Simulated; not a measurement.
# Sr2S2, r2SCANh: a self-consistent calculation at fixed positions

Program: an electronic-structure code (development build), plane waves with its own PAW datasets. The cell is strained, with displaced atoms. It was generated, and needn't be a real material.

## Input

Lengths are in Å, energies in eV and positions fractional. Keys for the starting density, mixing and convergence are left out.

```yaml
crystal:
  lattice:
    - [-3.026185, 6.133855, 3.041246]
    - [3.048656, 0.000502, 3.062713]
    - [3.039222, 3.068478, 0.009936]
  atoms:
    - { symbol: Sr, position: [0.987432, 0.001682, 0.024214] }
    - { symbol: Sr, position: [0.520082, 0.500522, 0.950836] }
    - { symbol: S, position: [0.26602, 0.741239, 0.491881] }
    - { symbol: S, position: [0.74225, 0.269072, 0.472027] }
kpoints:
  mp_grid: { grid: [2, 3, 3], shift: [0, 0, 0] }
magnetization:
  spin_polarized: false
scf:
  occupations: { method: fermi_dirac, width: 0.1194 }
hamiltonian:
  pseudopotentials: { kind: paw }
  xc: r2scanh
basis:
  ecutwfc: 500
```

## Result

The hybrid ran on the mesh above. Its free energy and density were then corrected to a 3×5×5 mesh, by adding the change that an r2SCAN run showed between the two meshes.

- Free energy: -8931.1476 eV per cell, -2232.7869 eV per atom (its zero depends on the PAW datasets)
- Valence electrons: 32
- k-points at the start of the run: 10
- Spin: not polarised

Electrons near each atom are the smooth valence density's integral over a sphere (radii in Å: Sr 1.40, S 1.32). The spheres may overlap, only waves up to 11 Å⁻¹ are summed, and the values aren't ionic charges.

| Atom | Electrons |
|---|---|
| Sr 1 | 7.98 |
| Sr 2 | 8.03 |
| S 3 | 5.33 |
| S 4 | 5.42 |

Long-wave Fourier components of the smooth valence density, as the integral over the cell of the density times exp(-iG·r), in electrons:

| h k l | d, Å | Re | Im |
|---|---|---|---|
| 1 0 0 | 7.032 | -0.79 | 1.64 |
| 1 0 1 | 3.693 | 1.09 | -1.39 |
| 0 1 0 | 3.688 | -0.68 | -0.04 |
| 0 1 1 | 3.676 | 0.35 | -2.60 |
| 1 1 1 | 3.533 | 3.94 | 0.14 |
| 1 -1 0 | 3.533 | 4.05 | -0.23 |
| 0 0 1 | 3.518 | 3.76 | 0.05 |
| 2 0 0 | 3.516 | 3.86 | -0.15 |
| 2 0 1 | 3.068 | 15.0 | 0.64 |
| 1 1 0 | 3.052 | 15.0 | -0.62 |
| 1 -1 -1 | 3.038 | 14.3 | -1.43 |
| 2 1 1 | 2.810 | 0.57 | -0.26 |
| 2 -1 0 | 2.804 | 1.15 | 1.74 |
| 1 0 -1 | 2.787 | 0.31 | 2.76 |

This state isn't known to be the ground state.
